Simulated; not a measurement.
# NaRh3Fe2, PBE with spin-orbit coupling: a self-consistent calculation at fixed positions

Program: an electronic-structure code (development build), plane waves with its own PAW datasets. The cell is a known structure type with other elements put in, at an estimated volume. It was generated, and needn't be a real material.

## Input

Lengths are in Å, energies in eV and positions fractional. Keys for the starting density, mixing and convergence are left out.

```yaml
crystal:
  lattice:
    - [3.292205, 0.0, 0.0]
    - [-1.646103, 2.851134, 0.0]
    - [0.0, 0.0, 8.403929]
  atoms:
    - { symbol: Na, position: [0.0, 0.0, 0.5] }
    - { symbol: Rh, position: [0.33333, 0.66667, 0.665] }
    - { symbol: Rh, position: [0.66667, 0.33333, 0.335] }
    - { symbol: Rh, position: [0.0, 0.0, 0.0] }
    - { symbol: Fe, position: [0.33333, 0.66667, 0.1647] }
    - { symbol: Fe, position: [0.66667, 0.33333, 0.8353] }
kpoints:
  mp_grid: { grid: [6, 6, 2], shift: [0.0, 0.0, 0.5] }
magnetization:
  noncollinear: true
  spin_orbit: true
scf:
  occupations: { method: fermi_dirac }
hamiltonian:
  pseudopotentials: { kind: paw_fr }
  xc: pbe
basis:
  ecutwfc: 420
```

## Result

- Free energy: -29654.6867 eV per cell, -4942.4478 eV per atom (its zero depends on the PAW datasets)
- Energy extrapolated to zero smearing: -29654.4916 eV per cell
- Valence electrons: 92
- k-points at the start of the run: 10
- Spin: spinor wavefunctions, with every site's spin moment under 0.01 μB

Electrons near each atom are the smooth valence density's integral over a sphere (radii in Å: Na 1.40, Rh 1.40, Fe 1.40). The spheres may overlap, only waves up to 11 Å⁻¹ are summed, and the values aren't ionic charges.

| Atom | Electrons |
|---|---|
| Na 1 | 9.52 |
| Rh 2 | 16.42 |
| Rh 3 | 16.42 |
| Rh 4 | 16.59 |
| Fe 5 | 16.26 |
| Fe 6 | 16.26 |

Long-wave Fourier components of the smooth valence density, as its integral over the cell times exp(-iG·r), in electrons:

| h k l | d, Å | Re | Im |
|---|---|---|---|
| 0 0 1 | 8.404 | 6.71 | 0.00 |
| 0 0 2 | 4.202 | -4.84 | 0.00 |
| 1 0 0 | 2.851 | -4.70 | 0.00 |
| 0 1 0 | 2.851 | -4.70 | 0.00 |
| 1 -1 0 | 2.851 | -4.70 | 0.00 |
| 0 0 3 | 2.801 | 1.88 | 0.00 |
| 1 0 1 | 2.700 | 1.51 | 0.00 |
| 1 0 -1 | 2.700 | 4.30 | 0.00 |
| 0 1 1 | 2.700 | 4.30 | 0.00 |
| 0 1 -1 | 2.700 | 1.51 | 0.00 |
| 1 -1 1 | 2.700 | 4.30 | 0.00 |
| 1 -1 -1 | 2.700 | 1.51 | 0.00 |
| 1 0 2 | 2.359 | -4.56 | 0.00 |
| 1 0 -2 | 2.359 | 50.3 | 0.00 |

A later search on this cell and these settings reached a state 215 meV per atom lower, so the state above isn't the ground state.
